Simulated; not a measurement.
# Ba2O6MnW, PBE: a self-consistent calculation at fixed positions

Program: an electronic-structure code (development build), plane waves with its own PAW datasets. The cell is strained, with displaced atoms. It was generated, and needn't be a real material.

## Input

Lengths are in Å, energies in eV and positions fractional. Keys for the starting density, mixing and convergence are left out.

```yaml
crystal:
  lattice:
    - [0.124066, 4.104606, 4.041332]
    - [4.20047, -0.002776, 4.168174]
    - [4.093078, 4.124056, 0.104616]
  atoms:
    - { symbol: Ba, position: [0.250529, 0.212755, 0.267125] }
    - { symbol: Ba, position: [0.743658, 0.73565, 0.745192] }
    - { symbol: O, position: [0.757641, 0.256797, 0.258769] }
    - { symbol: O, position: [0.239673, 0.760937, 0.235504] }
    - { symbol: O, position: [0.250927, 0.716877, 0.786061] }
    - { symbol: O, position: [0.72086, 0.282176, 0.744055] }
    - { symbol: O, position: [0.3181, 0.248188, 0.746519] }
    - { symbol: O, position: [0.738741, 0.758171, 0.191347] }
    - { symbol: Mn, position: [0.022084, 0.998923, 0.032027] }
    - { symbol: W, position: [0.517086, 0.540538, 0.515066] }
kpoints:
  mp_grid: { grid: [4, 4, 4], shift: [0.5, 0.5, 0.5] }
magnetization:
  spin_polarized: false
scf:
  occupations: { method: fermi_dirac }
  lower_state_search: "off"
hamiltonian:
  pseudopotentials: { kind: paw }
  xc: pbe
basis:
  ecutwfc: 420
```

## Result

- Free energy: -29592.4904 eV per cell, -2959.2490 eV per atom (its zero depends on the PAW datasets)
- Energy extrapolated to zero smearing: -29592.3579 eV per cell
- Valence electrons: 85
- k-points at the start of the run: 32
- Spin: not polarised

Electrons near each atom are the smooth valence density's integral over a sphere (radii in Å: Ba 1.40, O 0.95, Mn 1.40, W 1.40). The spheres may overlap, only waves up to 11 Å⁻¹ are summed, and the values aren't ionic charges.

| Atom | Electrons |
|---|---|
| Ba 1 | 7.43 |
| Ba 2 | 7.44 |
| O 3 | 5.64 |
| O 4 | 5.72 |
| O 5 | 5.75 |
| O 6 | 5.78 |
| O 7 | 5.66 |
| O 8 | 5.74 |
| Mn 9 | 15.02 |
| W 10 | 13.47 |

Long-wave Fourier components of the smooth valence density, as the integral over the cell of the density times exp(-iG·r), in electrons:

| h k l | d, Å | Re | Im |
|---|---|---|---|
| 0 1 0 | 4.807 | 1.80 | 2.69 |
| 1 1 1 | 4.802 | -1.54 | 0.32 |
| 0 0 1 | 4.639 | 4.34 | -1.29 |
| 1 0 0 | 4.610 | -0.98 | -0.28 |
| 1 0 1 | 4.116 | 19.3 | -9.26 |
| 0 1 1 | 4.080 | 19.9 | -5.22 |
| 1 1 0 | 4.048 | 20.7 | -4.35 |
| 1 2 1 | 2.959 | 13.1 | -6.44 |
| 1 1 2 | 2.904 | 10.9 | -5.83 |
| 0 1 -1 | 2.894 | 14.3 | 7.80 |
| 1 -1 0 | 2.891 | 14.3 | -4.01 |
| 2 1 1 | 2.878 | 14.1 | -8.54 |
| 1 0 -1 | 2.795 | 14.5 | 3.57 |
| 1 2 2 | 2.501 | 1.75 | -1.23 |

This state isn't known to be the ground state. Spin polarisation was switched off, and a magnetic state may lie much lower.
